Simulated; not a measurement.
# PtCu, ωPBEh: a self-consistent calculation at fixed positions

Program: an electronic-structure code (development build), plane waves with its own PAW datasets. The cell is a known structure type with other elements put in, at an estimated volume. It was generated, and needn't be a real material.

## Input

Lengths are in Å, energies in eV and positions fractional. Keys for the starting density, mixing and convergence are left out.

```yaml
crystal:
  lattice:
    - [3.116537, 0.0, 0.0]
    - [0.0, 3.116537, 0.0]
    - [0.0, 0.0, 3.116537]
  atoms:
    - { symbol: Pt, position: [0.0, 0.0, 0.0] }
    - { symbol: Cu, position: [0.5, 0.5, 0.5], spin: 1.0 }
kpoints:
  mp_grid: { grid: [4, 4, 4], shift: [0, 0, 0] }
magnetization:
  spin_polarized: true
scf:
  occupations: { method: fermi_dirac }
hamiltonian:
  pseudopotentials: { kind: paw }
  xc: wpbeh
basis:
  ecutwfc: 420
```

## Result

The hybrid ran on the mesh above. Its free energy and density were then corrected to a 6×6×6 mesh, by adding the change that a PBE run showed between the two meshes.

- Free energy: -19138.5568 eV per cell, -9569.2784 eV per atom (its zero depends on the PAW datasets)
- Valence electrons: 37
- k-points at the start of the run: 10
- Spin: collinear
- Total spin moment of the cell: about -0.1 μB

Electrons near each atom are the smooth valence density's integral over a sphere (radii in Å: Pt 1.40, Cu 1.40). The spheres may overlap, only waves up to 11 Å⁻¹ are summed, and the values aren't ionic charges. The spin moments are the program's own, from other spheres that don't overlap.

| Atom | Electrons | Spin moment, μB |
|---|---|---|
| Pt 1 | 16.72 | -0.21 |
| Cu 2 | 18.62 | 0.03 |

Long-wave Fourier components of the smooth valence density, as the integral over the cell of the density times exp(-iG·r), in electrons:

| h k l | d, Å | Re | Im |
|---|---|---|---|
| 0 0 1 | 3.116 | -3.63 | 0.00 |
| 0 1 0 | 3.116 | -3.63 | 0.00 |
| 1 0 0 | 3.116 | -3.63 | 0.00 |
| 0 1 1 | 2.204 | 19.8 | 0.00 |
| 0 1 -1 | 2.204 | 19.8 | 0.00 |
| 1 0 1 | 2.204 | 19.8 | 0.00 |
| 1 0 -1 | 2.204 | 19.8 | 0.00 |
| 1 1 0 | 2.204 | 19.8 | 0.00 |
| 1 -1 0 | 2.204 | 19.8 | 0.00 |
| 1 1 1 | 1.799 | -5.26 | 0.00 |
| 1 1 -1 | 1.799 | -5.26 | 0.00 |
| 1 -1 1 | 1.799 | -5.26 | 0.00 |
| 1 -1 -1 | 1.799 | -5.26 | 0.00 |
| 0 0 2 | 1.558 | 12.8 | 0.00 |

This state isn't known to be the ground state. The atoms' spin moments are those before the correction to the finer mesh.
